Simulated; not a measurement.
# Y2Na6O8, a composed functional: a self-consistent calculation at fixed positions

Program: an electronic-structure code (development build), plane waves with its own PAW datasets. The cell is a known structure type with other elements put in, at an estimated volume. It was generated, and needn't be a real material.

## Input

Lengths are in Å, energies in eV and positions fractional. Keys for the starting density, mixing and convergence are left out.

```yaml
crystal:
  lattice:
    - [0.0, 4.813154, 3.322828]
    - [0.0, -4.813154, 3.322828]
    - [6.645746, 0.0, -3.322828]
  atoms:
    - { symbol: "Y", position: [0.1315, 0.1315, 0.263] }
    - { symbol: "Y", position: [0.8685, 0.8685, 0.737] }
    - { symbol: Na, position: [0.614, 0.614, 0.228] }
    - { symbol: Na, position: [0.386, 0.386, 0.772] }
    - { symbol: Na, position: [0.5, 0.0, 0.0] }
    - { symbol: Na, position: [0.0, 0.5, 0.0] }
    - { symbol: Na, position: [0.75, 0.25, 0.5] }
    - { symbol: Na, position: [0.25, 0.75, 0.5] }
    - { symbol: O, position: [0.75, 0.75, 0.0] }
    - { symbol: O, position: [0.25, 0.25, 0.0] }
    - { symbol: O, position: [0.5, 0.5, 0.5] }
    - { symbol: O, position: [0.0, 0.0, 0.5] }
    - { symbol: O, position: [0.3869, 0.9157, 0.3026] }
    - { symbol: O, position: [0.6131, 0.0843, 0.6974] }
    - { symbol: O, position: [0.9157, 0.3869, 0.3026] }
    - { symbol: O, position: [0.0843, 0.6131, 0.6974] }
kpoints:
  mp_grid: { grid: [4, 4, 3], shift: [0.0, 0.0, 0.0] }
magnetization:
  spin_polarized: false
scf:
  occupations: { method: tetrahedron }
  lower_state_search: "off"
hamiltonian:
  pseudopotentials: { kind: paw }
  xc:
    exchange: { pbe: { weight: 1.0, kappa: 0.625, mu: 0.1835 } }
    correlation: pbe
basis:
  ecutwfc: 420
```

## Result

- Free energy: -21050.2079 eV per cell, -1315.6380 eV per atom (its zero depends on the PAW datasets)
- Valence electrons: 124
- k-points at the start of the run: 17
- Spin: not polarised

Electrons near each atom are the smooth valence density's integral over a sphere (radii in Å: Y 1.40, Na 1.40, O 0.95). The spheres may overlap, only waves up to 11 Å⁻¹ are summed, and the values aren't ionic charges.

| Atom | Electrons |
|---|---|
| Y 1 | 9.00 |
| Y 2 | 9.00 |
| Na 3 | 8.50 |
| Na 4 | 8.50 |
| Na 5 | 8.36 |
| Na 6 | 8.36 |
| Na 7 | 8.93 |
| Na 8 | 8.93 |
| O 9 | 5.58 |
| O 10 | 5.58 |
| O 11 | 5.55 |
| O 12 | 5.55 |
| O 13 | 5.48 |
| O 14 | 5.48 |
| O 15 | 5.48 |
| O 16 | 5.48 |

Long-wave Fourier components of the smooth valence density, as its integral over the cell times exp(-iG·r), in electrons:

| h k l | d, Å | Re | Im |
|---|---|---|---|
| 0 0 1 | 6.646 | -6.80 | 0.00 |
| 0 1 0 | 5.058 | 0.16 | 0.00 |
| 0 1 -1 | 5.058 | 0.16 | 0.00 |
| 1 0 0 | 5.058 | 0.16 | 0.00 |
| 1 0 -1 | 5.058 | 0.16 | 0.00 |
| 1 -1 0 | 4.813 | 0.59 | 0.00 |
| 1 -1 1 | 3.898 | 7.71 | 0.00 |
| 1 -1 -1 | 3.898 | 7.71 | 0.00 |
| 0 1 1 | 3.443 | -3.54 | 0.00 |
| 0 1 -2 | 3.443 | -3.54 | 0.00 |
| 1 0 1 | 3.443 | -3.54 | 0.00 |
| 1 0 -2 | 3.443 | -3.54 | 0.00 |
| 0 0 2 | 3.323 | 6.93 | 0.00 |
| 1 1 -1 | 3.323 | -2.50 | 0.00 |

This state isn't known to be the ground state.
